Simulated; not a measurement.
# S2LaRb, HSE06 with spin-orbit coupling: a self-consistent calculation at fixed positions

Program: an electronic-structure code (development build), plane waves with its own PAW datasets. The cell is a known structure type with other elements put in, at an estimated volume. It was generated, and needn't be a real material.

## Input

Lengths are in Å, energies in eV and positions fractional. Keys for the starting density, mixing and convergence are left out.

```yaml
crystal:
  lattice:
    - [4.364362, 0.0, 0.0]
    - [-2.182181, 3.779654, 0.0]
    - [-2.182181, 1.259885, 7.479789]
  atoms:
    - { symbol: S, position: [0.23718, 0.76282, 0.71154] }
    - { symbol: S, position: [0.76282, 0.23718, 0.28846] }
    - { symbol: La, position: [0.5, 0.5, 0.5] }
    - { symbol: Rb, position: [0.0, 0.0, 0.0] }
kpoints:
  mp_grid: { grid: [3, 3, 1], shift: [0, 0, 0] }
magnetization:
  noncollinear: true
  spin_orbit: true
scf:
  occupations: { method: fermi_dirac }
hamiltonian:
  pseudopotentials: { kind: paw_fr }
  xc: hse06
basis:
  ecutwfc: 420
```

## Result

The hybrid ran on the mesh above. Its free energy and density were then corrected to a 5×5×3 mesh, by adding the change that a PBE run showed between the two meshes.

- Free energy: -11335.1922 eV per cell, -2833.7980 eV per atom (its zero depends on the PAW datasets)
- Valence electrons: 32
- k-points at the start of the run: 4
- Spin: spinor wavefunctions, with every site's spin moment under 0.01 μB

Electrons near each atom are the smooth valence density's integral over a sphere (radii in Å: S 1.32, La 1.40, Rb 1.40). The spheres may overlap, only waves up to 11 Å⁻¹ are summed, and the values aren't ionic charges.

| Atom | Electrons |
|---|---|
| S 1 | 5.35 |
| S 2 | 5.35 |
| La 3 | 8.04 |
| Rb 4 | 7.48 |

Long-wave Fourier components of the smooth valence density, as its integral over the cell times exp(-iG·r), in electrons:

| h k l | d, Å | Re | Im |
|---|---|---|---|
| 0 0 1 | 7.480 | -3.87 | 0.00 |
| 0 0 2 | 3.740 | 4.18 | 0.00 |
| 0 1 0 | 3.727 | 0.56 | 0.00 |
| 1 0 0 | 3.727 | 0.56 | 0.00 |
| 1 -1 -1 | 3.727 | 0.56 | 0.00 |
| 1 0 -1 | 3.582 | 3.25 | 0.00 |
| 1 -1 0 | 3.582 | 3.25 | 0.00 |
| 0 1 1 | 3.582 | 3.25 | 0.00 |
| 1 -1 -2 | 3.135 | 14.2 | 0.00 |
| 0 1 -1 | 3.135 | 14.2 | 0.00 |
| 1 0 1 | 3.135 | 14.2 | 0.00 |
| 0 1 2 | 2.891 | 2.24 | 0.00 |
| 1 0 -2 | 2.891 | 2.24 | 0.00 |
| 1 -1 1 | 2.891 | 2.24 | 0.00 |

This state isn't known to be the ground state.
